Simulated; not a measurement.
# PbF6ZnAl, r2SCAN: a self-consistent calculation at fixed positions

Program: an electronic-structure code (development build), plane waves with its own PAW datasets. The cell is a crystal's, with a point defect. It was generated, and needn't be a real material.

## Input

Lengths are in Å, energies in eV and positions fractional. Keys for the starting density, mixing and convergence are left out.

```yaml
crystal:
  lattice:
    - [2.890923, 4.884124, 0.041169]
    - [-2.678485, 4.761472, 0.043438]
    - [-0.072866, -3.170972, 4.849882]
  atoms:
    - { symbol: Pb, position: [0.502881, 0.488785, 0.501683] }
    - { symbol: F, position: [0.23359, 0.621567, 0.756541] }
    - { symbol: F, position: [0.896376, 0.232707, 0.760247] }
    - { symbol: F, position: [0.620993, 0.901552, 0.76396] }
    - { symbol: F, position: [0.767804, 0.384854, 0.236608] }
    - { symbol: F, position: [0.104858, 0.752951, 0.242199] }
    - { symbol: F, position: [0.387558, 0.091096, 0.239004] }
    - { symbol: Zn, position: [0.011779, 0.999859, 0.009268] }
    - { symbol: Al, position: [0.230413, 0.438179, 0.967538] }
kpoints:
  mp_grid: { grid: [4, 4, 4], shift: [0.0, 0.5, 0.5] }
magnetization:
  spin_polarized: false
scf:
  occupations: { method: fermi_dirac, width: 0.0194 }
  lower_state_search: "off"
hamiltonian:
  pseudopotentials: { kind: paw }
  xc: r2scan
total_charge: 2
basis:
  ecutwfc: 500
```

## Result

- Free energy: -20657.0800 eV per cell, -2295.2311 eV per atom (its zero depends on the PAW datasets)
- Energy extrapolated to zero smearing: -20657.0782 eV per cell
- Valence electrons: 69
- k-points at the start of the run: 32
- Spin: not polarised

Electrons near each atom are the smooth valence density's integral over a sphere (radii in Å: Pb 1.40, F 0.96, Zn 1.40, Al 1.40). The spheres may overlap, only waves up to 11 Å⁻¹ are summed, and the values aren't ionic charges.

| Atom | Electrons |
|---|---|
| Pb 1 | 11.72 |
| F 2 | 6.70 |
| F 3 | 6.67 |
| F 4 | 6.61 |
| F 5 | 6.60 |
| F 6 | 6.72 |
| F 7 | 6.62 |
| Zn 8 | 11.21 |
| Al 9 | 2.01 |

Long-wave Fourier components of the smooth valence density, as its integral over the cell times exp(-iG·r), in electrons:

| h k l | d, Å | Re | Im |
|---|---|---|---|
| 0 0 1 | 4.878 | 3.25 | -0.44 |
| 1 0 0 | 4.670 | 1.77 | -1.18 |
| 1 1 -1 | 4.553 | 1.94 | -0.79 |
| 0 1 0 | 4.514 | 0.95 | -0.48 |
| 1 0 -1 | 4.065 | 22.1 | -0.81 |
| 1 1 0 | 4.058 | 21.5 | 0.66 |
| 0 1 -1 | 3.954 | 21.0 | 0.39 |
| 1 0 1 | 2.946 | 12.4 | -0.92 |
| 0 1 1 | 2.908 | 12.7 | 0.41 |
| 1 1 -2 | 2.889 | 12.8 | 1.03 |
| 2 1 -1 | 2.837 | 1.57 | -0.04 |
| 1 -1 0 | 2.783 | -1.31 | -0.65 |
| 1 2 -1 | 2.731 | -0.87 | 0.00 |
| 1 1 1 | 2.521 | -0.32 | -0.86 |

This state isn't known to be the ground state.
